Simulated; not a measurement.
# LaPb3B2, r2SCAN: a self-consistent calculation at fixed positions

Program: an electronic-structure code (development build), plane waves with its own PAW datasets. The cell is a known structure type with other elements put in, then strained and with its atoms displaced. It was generated, and needn't be a real material.

## Input

Lengths are in Å, energies in eV and positions fractional. Keys for the starting density, mixing and convergence are left out.

```yaml
crystal:
  lattice:
    - [6.777958, 0.106344, 0.116115]
    - [-3.296883, 5.79159, -0.020404]
    - [0.065274, 0.024441, 3.543154]
  atoms:
    - { symbol: La, position: [0.983506, 0.985094, 0.025004] }
    - { symbol: Pb, position: [0.493631, 0.008501, 0.463989] }
    - { symbol: Pb, position: [0.49977, 0.493628, 0.514285] }
    - { symbol: Pb, position: [0.988233, 0.500106, 0.487652] }
    - { symbol: B, position: [0.335893, 0.647667, 0.04125] }
    - { symbol: B, position: [0.670631, 0.328325, 0.954216] }
kpoints:
  mp_grid: { grid: [3, 3, 5], shift: [0.0, 0.0, 0.5] }
magnetization:
  spin_polarized: false
scf:
  occupations: { method: fermi_dirac, width: 0.1311 }
  lower_state_search: "off"
hamiltonian:
  pseudopotentials: { kind: paw }
  xc: r2scan
basis:
  ecutwfc: 500
```

## Result

- Free energy: -42335.6964 eV per cell, -7055.9494 eV per atom (its zero depends on the PAW datasets)
- Energy extrapolated to zero smearing: -42335.5563 eV per cell
- Valence electrons: 59
- k-points at the start of the run: 23
- Spin: not polarised

Electrons near each atom are the smooth valence density's integral over a sphere (radii in Å: La 1.40, Pb 1.40, B 1.15). The spheres may overlap, only waves up to 11 Å⁻¹ are summed, and the values aren't ionic charges.

| Atom | Electrons |
|---|---|
| La 1 | 8.15 |
| Pb 2 | 12.10 |
| Pb 3 | 12.13 |
| Pb 4 | 12.11 |
| B 5 | 2.37 |
| B 6 | 2.46 |

Long-wave Fourier components of the smooth valence density, as its integral over the cell times exp(-iG·r), in electrons:

| h k l | d, Å | Re | Im |
|---|---|---|---|
| 1 0 0 | 5.940 | -6.07 | 1.28 |
| 0 1 0 | 5.842 | -6.25 | -0.51 |
| 1 -1 0 | 5.782 | -5.78 | -2.10 |
| 0 0 1 | 3.541 | -17.9 | -2.58 |
| 1 1 0 | 3.423 | -0.48 | 0.99 |
| 2 -1 0 | 3.386 | -0.46 | 0.35 |
| 1 -2 0 | 3.332 | -0.52 | -0.89 |
| 1 0 1 | 3.093 | 9.52 | 0.00 |
| 1 -1 1 | 3.053 | 10.5 | 4.01 |
| 0 1 1 | 3.045 | 10.8 | -1.46 |
| 0 1 -1 | 3.012 | 9.43 | 3.26 |
| 1 0 -1 | 2.993 | 10.3 | 0.38 |
| 1 -1 -1 | 2.988 | 9.31 | -0.53 |
| 2 0 0 | 2.970 | 24.7 | 2.56 |

This state isn't known to be the ground state.
